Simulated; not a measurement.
# F6Rb2CoSb, LDA +U: a self-consistent calculation at fixed positions

Program: an electronic-structure code (development build), plane waves with its own PAW datasets. The cell is a crystal's, with a point defect. It was generated, and needn't be a real material.

## Input

Lengths are in Å, energies in eV and positions fractional. Keys for the starting density, mixing and convergence are left out.

```yaml
crystal:
  lattice:
    - [0.044265, 4.409308, 4.482465]
    - [4.542523, 6.0e-06, 4.526724]
    - [4.479499, 4.390543, 0.06303]
  atoms:
    - { symbol: F, position: [0.807422, 0.198142, 0.199465] }
    - { symbol: F, position: [0.193774, 0.805611, 0.194149] }
    - { symbol: F, position: [0.196775, 0.803012, 0.803212] }
    - { symbol: F, position: [0.797714, 0.198835, 0.802869] }
    - { symbol: F, position: [0.194532, 0.192777, 0.806239] }
    - { symbol: F, position: [0.804987, 0.810002, 0.196257] }
    - { symbol: Rb, position: [0.250915, 0.245647, 0.253808] }
    - { symbol: Rb, position: [0.748754, 0.753399, 0.741766] }
    - { symbol: Co, position: [0.006307, 0.999527, 0.000521] }
    - { symbol: Sb, position: [0.482442, 0.623632, 0.452698] }
kpoints:
  mp_grid: { grid: [4, 4, 4], shift: [0.5, 0.5, 0.5] }
magnetization:
  spin_polarized: true
  magnetic_field: -287.08
scf:
  occupations: { method: fermi_dirac }
hamiltonian:
  pseudopotentials: { kind: paw }
  xc: lda
  hubbard:
    projectors: all-electron-ortho-atomic
    sites: [{ species: Co, l: d, u: 5.68, j: 0.8 }]
basis:
  ecutwfc: 420
```

## Result

- Free energy: -22501.3682 eV per cell, -2250.1368 eV per atom (its zero depends on the PAW datasets)
- Energy extrapolated to zero smearing: -22501.3108 eV per cell
- Valence electrons: 92
- k-points at the start of the run: 32
- Spin: collinear
- Total spin moment of the cell: about -2.0 μB

Electrons near each atom are the smooth valence density's integral over a sphere (radii in Å: F 0.96, Rb 1.40, Co 1.39, Sb 1.40). The spheres may overlap, only waves up to 11 Å⁻¹ are summed, and the values aren't ionic charges. The spin moments are the program's own, from other spheres that don't overlap.

| Atom | Electrons | Spin moment, μB |
|---|---|---|
| F 1 | 6.70 | 0.00 |
| F 2 | 6.78 | -0.03 |
| F 3 | 6.72 | -0.04 |
| F 4 | 6.70 | -0.01 |
| F 5 | 6.75 | 0.00 |
| F 6 | 6.74 | -0.04 |
| Rb 7 | 7.43 | -0.03 |
| Rb 8 | 7.42 | -0.02 |
| Co 9 | 19.92 | -0.21 |
| Sb 10 | 12.80 | -0.38 |

Eigenvalues of the Hubbard occupation matrices (spin up; spin down):

- Co 9 3d: 0.25 0.27 0.99 0.99 0.99; 0.37 0.39 0.99 0.99 0.99

Long-wave Fourier components of the smooth valence density, as its integral over the cell times exp(-iG·r), in electrons:

| h k l | d, Å | Re | Im |
|---|---|---|---|
| 1 1 1 | 5.183 | 16.9 | 3.62 |
| 0 1 0 | 5.183 | 19.9 | 8.13 |
| 1 0 0 | 5.116 | 15.9 | -1.80 |
| 0 0 1 | 5.087 | 15.9 | -3.52 |
| 0 1 1 | 4.488 | 27.6 | -5.59 |
| 1 1 0 | 4.472 | 27.0 | -7.59 |
| 1 0 1 | 4.400 | 27.9 | 2.95 |
| 1 2 1 | 3.206 | 19.3 | -8.16 |
| 1 -1 0 | 3.149 | 20.8 | 6.35 |
| 2 1 1 | 3.143 | 24.2 | -3.95 |
| 1 1 2 | 3.135 | 23.9 | -1.14 |
| 1 0 -1 | 3.131 | 24.2 | -2.13 |
| 0 1 -1 | 3.130 | 19.6 | -7.74 |
| 0 2 1 | 2.720 | 7.86 | 7.63 |

This state isn't known to be the ground state.
